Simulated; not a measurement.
# O4Ge2As4, r2SCAN: a self-consistent calculation at fixed positions

Program: an electronic-structure code (development build), plane waves with its own PAW datasets. The cell is a slab in vacuum. It was generated, and needn't be a real material.

## Input

Lengths are in Å, energies in eV and positions fractional. Keys for the starting density, mixing and convergence are left out.

```yaml
crystal:
  lattice:
    - [6.639422, 0.0, 0.0]
    - [-2.176919, -6.378697, 0.0]
    - [0.0, 0.0, 19.63726549]
  atoms:
    - { symbol: O, position: [0.583156, 0.309234, 0.56714951] }
    - { symbol: O, position: [0.946296, 0.244074, 0.43285049] }
    - { symbol: O, position: [0.018299, 0.732953, 0.54477041] }
    - { symbol: O, position: [0.528458, 0.857947, 0.4700028] }
    - { symbol: Ge, position: [0.14659, 0.164614, 0.55624676] }
    - { symbol: Ge, position: [0.403429, 0.355329, 0.45124531] }
    - { symbol: As, position: [0.845654, 0.036581, 0.55915394] }
    - { symbol: As, position: [0.692471, 0.495324, 0.43714021] }
    - { symbol: As, position: [0.252269, 0.456851, 0.53533701] }
    - { symbol: As, position: [0.282909, 0.079606, 0.46823058] }
kpoints:
  mp_grid: { grid: [3, 3, 1], shift: [0.5, 0.0, 0.0] }
magnetization:
  spin_polarized: false
scf:
  occupations: { method: cold, width: 0.0852 }
  lower_state_search: "off"
hamiltonian:
  pseudopotentials: { kind: paw }
  xc: r2scan
efield:
  axis: 3
  dipole_correction: true
basis:
  ecutwfc: 500
```

## Result

- Free energy: -30302.2697 eV per cell, -3030.2270 eV per atom (its zero depends on the PAW datasets)
- Energy extrapolated to zero smearing: -30302.2625 eV per cell
- Valence electrons: 112
- k-points at the start of the run: 5
- Spin: not polarised

Electrons near each atom are the smooth valence density's integral over a sphere (radii in Å: O 0.95, Ge 1.40, As 1.40). The spheres may overlap, only waves up to 11 Å⁻¹ are summed, and the values aren't ionic charges.

| Atom | Electrons |
|---|---|
| O 1 | 5.27 |
| O 2 | 5.25 |
| O 3 | 5.25 |
| O 4 | 5.26 |
| Ge 5 | 14.71 |
| Ge 6 | 15.24 |
| As 7 | 14.12 |
| As 8 | 14.25 |
| As 9 | 14.54 |
| As 10 | 14.95 |

Long-wave Fourier components of the smooth valence density, as its integral over the cell times exp(-iG·r), in electrons:

| h k l | d, Å | Re | Im |
|---|---|---|---|
| 0 0 1 | 19.637 | -105 | 1.16 |
| 0 0 2 | 9.819 | 86.0 | -2.06 |
| 0 0 3 | 6.546 | -58.7 | 2.50 |
| 0 1 0 | 6.379 | -1.67 | -35.0 |
| 1 0 0 | 6.284 | -2.31 | -14.8 |
| 0 1 1 | 6.067 | 1.63 | 39.7 |
| 0 1 -1 | 6.067 | 1.06 | 25.1 |
| 1 0 1 | 5.985 | 4.93 | 24.3 |
| 1 0 -1 | 5.985 | 0.15 | 6.32 |
| 1 -1 0 | 5.440 | 33.4 | -3.17 |
| 0 1 2 | 5.349 | -0.85 | -38.1 |
| 0 1 -2 | 5.349 | -0.07 | -12.6 |
| 1 0 2 | 5.293 | -7.42 | -33.3 |
| 1 0 -2 | 5.293 | 1.10 | 0.36 |

This state isn't known to be the ground state.
